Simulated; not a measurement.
# Zr2Br2, PBE: a self-consistent calculation at fixed positions

Program: an electronic-structure code (development build), plane waves with its own PAW datasets. The cell is strained, with displaced atoms. It was generated, and needn't be a real material.

## Input

Lengths are in Å, energies in eV and positions fractional. Keys for the starting density, mixing and convergence are left out.

```yaml
crystal:
  lattice:
    - [3.587749, 0.003156, 0.002002]
    - [-1.791141, 3.112034, -0.002376]
    - [-1.787615, 1.032052, 9.546224]
  atoms:
    - { symbol: Zr, position: [0.183462, 0.794923, 0.616766] }
    - { symbol: Zr, position: [0.812257, 0.208134, 0.387088] }
    - { symbol: Br, position: [0.405579, 0.703303, 0.139021] }
    - { symbol: Br, position: [0.543609, 0.324582, 0.830329] }
kpoints:
  mp_grid: { grid: [6, 6, 2], shift: [0.5, 0.0, 0.5] }
magnetization:
  spin_polarized: false
scf:
  occupations: { method: fermi_dirac }
  lower_state_search: "off"
hamiltonian:
  pseudopotentials: { kind: paw }
  xc: pbe
basis:
  ecutwfc: 420
```

## Result

- Free energy: -13937.1327 eV per cell, -3484.2832 eV per atom (its zero depends on the PAW datasets)
- Energy extrapolated to zero smearing: -13937.1147 eV per cell
- Valence electrons: 38
- k-points at the start of the run: 36
- Spin: not polarised

Electrons near each atom are the smooth valence density's integral over a sphere (radii in Å: Zr 1.40, Br 1.40). The spheres may overlap, only waves up to 11 Å⁻¹ are summed, and the values aren't ionic charges.

| Atom | Electrons |
|---|---|
| Zr 1 | 9.91 |
| Zr 2 | 9.83 |
| Br 3 | 6.01 |
| Br 4 | 6.08 |

Long-wave Fourier components of the smooth valence density, as its integral over the cell times exp(-iG·r), in electrons:

| h k l | d, Å | Re | Im |
|---|---|---|---|
| 0 0 1 | 9.548 | -9.33 | 0.88 |
| 0 0 2 | 4.774 | -1.01 | -0.85 |
| 0 0 3 | 3.183 | 0.75 | -2.06 |
| 0 1 0 | 3.096 | 1.13 | 0.18 |
| 1 0 0 | 3.093 | -0.55 | -0.83 |
| 1 -1 -1 | 3.088 | -2.91 | -0.68 |
| 0 1 1 | 3.042 | -6.67 | 0.23 |
| 1 0 -1 | 3.040 | -11.6 | -0.32 |
| 1 -1 0 | 3.037 | -9.48 | -0.29 |
| 0 1 -1 | 2.856 | -0.34 | 0.93 |
| 1 0 1 | 2.854 | -0.90 | -1.10 |
| 1 -1 -2 | 2.848 | 0.99 | 0.01 |
| 0 1 2 | 2.735 | 14.9 | 0.13 |
| 1 0 -2 | 2.733 | 13.4 | 0.29 |

This state isn't known to be the ground state.
